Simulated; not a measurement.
# Os2B4, PBE: a self-consistent calculation at fixed positions

Program: an electronic-structure code (development build), plane waves with its own PAW datasets. The cell matches entry 1510804 of the Crystallography Open Database, at 0.992 times its volume per atom.

## Input

Lengths are in Å, energies in eV and positions fractional. Keys for the starting density, mixing and convergence are left out.

```yaml
crystal:
  lattice:
    - [4.671229, 0.0, 0.0]
    - [0.0, 2.864169, 0.0]
    - [0.0, 0.0, 4.064886]
  atoms:
    - { symbol: Os, position: [0.0, 0.0, 0.1535] }
    - { symbol: Os, position: [0.5, 0.5, 0.8465] }
    - { symbol: B, position: [0.808, 0.0, 0.632] }
    - { symbol: B, position: [0.192, 0.0, 0.632] }
    - { symbol: B, position: [0.308, 0.5, 0.368] }
    - { symbol: B, position: [0.692, 0.5, 0.368] }
kpoints:
  mp_grid: { grid: [4, 6, 5], shift: [0.0, 0.5, 0.0] }
magnetization:
  spin_polarized: false
scf:
  occupations: { method: fermi_dirac }
  lower_state_search: "off"
hamiltonian:
  pseudopotentials: { kind: paw }
  xc: pbe
basis:
  ecutwfc: 420
```

## Result

- Free energy: -23393.9659 eV per cell, -3898.9943 eV per atom (its zero depends on the PAW datasets)
- Energy extrapolated to zero smearing: -23393.9438 eV per cell
- Valence electrons: 44
- k-points at the start of the run: 27
- Spin: not polarised

Electrons near each atom are the smooth valence density's integral over a sphere (radii in Å: Os 1.40, B 1.15). The spheres may overlap, only waves up to 11 Å⁻¹ are summed, and the values aren't ionic charges.

| Atom | Electrons |
|---|---|
| Os 1 | 15.43 |
| Os 2 | 15.43 |
| B 3 | 3.46 |
| B 4 | 3.46 |
| B 5 | 3.46 |
| B 6 | 3.46 |

Long-wave Fourier components of the smooth valence density, as its integral over the cell times exp(-iG·r), in electrons:

| h k l | d, Å | Re | Im |
|---|---|---|---|
| 0 0 1 | 4.065 | 7.83 | 0.00 |
| 1 0 1 | 3.066 | 0.00 | -13.7 |
| 1 0 -1 | 3.066 | 0.00 | 13.7 |
| 1 1 0 | 2.442 | 15.5 | 0.00 |
| 1 -1 0 | 2.442 | 15.5 | 0.00 |
| 0 1 1 | 2.341 | 0.00 | -8.48 |
| 0 1 -1 | 2.341 | 0.00 | 8.48 |
| 2 0 0 | 2.336 | 10.7 | 0.00 |
| 1 1 1 | 2.093 | 5.60 | 0.00 |
| 1 1 -1 | 2.093 | 5.60 | 0.00 |
| 1 -1 1 | 2.093 | 5.60 | 0.00 |
| 1 -1 -1 | 2.093 | 5.60 | 0.00 |
| 0 0 2 | 2.032 | -4.11 | 0.00 |
| 2 0 1 | 2.025 | 6.97 | 0.00 |

This state isn't known to be the ground state.
